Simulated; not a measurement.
# C6Hf, a composed functional: a self-consistent calculation at fixed positions

Program: an electronic-structure code (development build), plane waves with its own PAW datasets. The cell is a crystal's, with a point defect. It was generated, and needn't be a real material.

## Input

Lengths are in Å, energies in eV and positions fractional. Keys for the starting density, mixing and convergence are left out.

```yaml
crystal:
  lattice:
    - [-0.019121, 3.586354, -0.050505]
    - [3.625679, -0.019121, 0.019718]
    - [1.760667, 1.892763, -7.654442]
  atoms:
    - { symbol: C, position: [0.700956, 0.23845, 0.534315] }
    - { symbol: C, position: [0.210804, 0.771408, 0.472341] }
    - { symbol: Hf, position: [0.904078, 0.859892, 0.234813] }
    - { symbol: C, position: [0.46365, 0.041398, 0.960431] }
    - { symbol: C, position: [0.046955, 0.566074, 0.00681] }
    - { symbol: C, position: [0.348158, 0.329741, 0.262901] }
    - { symbol: C, position: [0.579196, 0.614316, 0.724664] }
kpoints:
  mp_grid: { grid: [5, 5, 3], shift: [0.0, 0.0, 0.0] }
magnetization:
  spin_polarized: false
scf:
  occupations: { method: methfessel_paxton, width: 0.0461 }
  lower_state_search: "off"
hamiltonian:
  pseudopotentials: { kind: paw }
  xc: { exchange: { b88: 0.15, rpbe: 0.85 }, correlation: lda }
total_charge: 1
basis:
  ecutwfc: 420
```

## Result

- Free energy: -17347.9608 eV per cell, -2478.2801 eV per atom (its zero depends on the PAW datasets)
- Energy extrapolated to zero smearing: -17347.9605 eV per cell
- Valence electrons: 49
- k-points at the start of the run: 38
- Spin: not polarised

Electrons near each atom are the smooth valence density's integral over a sphere (radii in Å: C 1.06, Hf 1.40). The spheres may overlap, only waves up to 11 Å⁻¹ are summed, and the values aren't ionic charges.

| Atom | Electrons |
|---|---|
| C 1 | 2.95 |
| C 2 | 3.10 |
| Hf 3 | 23.71 |
| C 4 | 3.00 |
| C 5 | 3.14 |
| C 6 | 3.29 |
| C 7 | 2.83 |

Long-wave Fourier components of the smooth valence density, as its integral over the cell times exp(-iG·r), in electrons:

| h k l | d, Å | Re | Im |
|---|---|---|---|
| 0 0 1 | 7.636 | 1.47 | -23.0 |
| 0 0 2 | 3.818 | -14.6 | -3.27 |
| 0 1 0 | 3.536 | 9.60 | 14.4 |
| 0 1 1 | 3.519 | 12.9 | -10.2 |
| 1 0 1 | 3.512 | 8.69 | -17.3 |
| 1 0 0 | 3.469 | 11.8 | 8.30 |
| 1 0 2 | 2.971 | -6.63 | -12.9 |
| 0 1 -1 | 2.968 | -10.0 | 12.1 |
| 0 1 2 | 2.938 | -5.93 | -12.3 |
| 1 0 -1 | 2.893 | -4.17 | 15.1 |
| 1 -1 0 | 2.562 | 11.7 | -6.23 |
| 0 0 3 | 2.546 | -3.04 | 16.1 |
| 1 1 1 | 2.536 | 12.1 | 1.61 |
| 1 -1 1 | 2.450 | -3.60 | -15.2 |

This state isn't known to be the ground state.
